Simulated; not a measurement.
# Sc2Ge2Au2, r2SCAN: a self-consistent calculation at fixed positions

Program: an electronic-structure code (development build), plane waves with its own PAW datasets. The cell is a slab in vacuum. It was generated, and needn't be a real material.

## Input

Lengths are in Å, energies in eV and positions fractional. Keys for the starting density, mixing and convergence are left out.

```yaml
crystal:
  lattice:
    - [4.200822, 0.0, 0.0]
    - [-0.227815, -6.914939, 0.0]
    - [0.0, 0.0, 19.6671374]
  atoms:
    - { symbol: Sc, position: [0.398701, 0.971977, 0.56780696] }
    - { symbol: Sc, position: [0.37103, 0.456636, 0.56578346] }
    - { symbol: Ge, position: [0.443352, 0.283718, 0.43737291] }
    - { symbol: Ge, position: [0.93603, 0.770297, 0.49593113] }
    - { symbol: Au, position: [0.401214, 0.705081, 0.43219305] }
    - { symbol: Au, position: [0.934833, 0.198022, 0.50277296] }
kpoints:
  mp_grid: { grid: [4, 3, 1], shift: [0.0, 0.0, 0.0] }
magnetization:
  spin_polarized: false
scf:
  occupations: { method: fermi_dirac, width: 0.0111 }
  lower_state_search: "off"
hamiltonian:
  pseudopotentials: { kind: paw }
  xc: r2scan
efield:
  axis: 3
  dipole_correction: true
basis:
  ecutwfc: 500
```

## Result

- Free energy: -39211.1220 eV per cell, -6535.1870 eV per atom (its zero depends on the PAW datasets)
- Energy extrapolated to zero smearing: -39211.1177 eV per cell
- Valence electrons: 88
- k-points at the start of the run: 7
- Spin: not polarised

Electrons near each atom are the smooth valence density's integral over a sphere (radii in Å: Sc 1.40, Ge 1.40, Au 1.40). The spheres may overlap, only waves up to 11 Å⁻¹ are summed, and the values aren't ionic charges.

| Atom | Electrons |
|---|---|
| Sc 1 | 9.33 |
| Sc 2 | 9.29 |
| Ge 3 | 12.81 |
| Ge 4 | 13.01 |
| Au 5 | 17.84 |
| Au 6 | 17.98 |

Long-wave Fourier components of the smooth valence density, as its integral over the cell times exp(-iG·r), in electrons:

| h k l | d, Å | Re | Im |
|---|---|---|---|
| 0 0 1 | 19.667 | -82.2 | -4.36 |
| 0 0 2 | 9.834 | 66.6 | 8.01 |
| 0 1 0 | 6.915 | -0.11 | -0.60 |
| 0 0 3 | 6.556 | -45.5 | -10.2 |
| 0 1 1 | 6.524 | 2.46 | 4.23 |
| 0 1 -1 | 6.524 | -3.36 | -2.24 |
| 0 1 2 | 5.656 | -3.09 | -7.74 |
| 0 1 -2 | 5.656 | 7.04 | 3.67 |
| 0 0 4 | 4.917 | 23.9 | 10.4 |
| 0 1 3 | 4.758 | 1.96 | 10.2 |
| 0 1 -3 | 4.758 | -10.0 | -3.58 |
| 1 0 0 | 4.199 | -10.0 | -12.4 |
| 1 0 1 | 4.106 | 6.24 | 14.7 |
| 1 0 -1 | 4.106 | 8.06 | 6.10 |

This state isn't known to be the ground state.
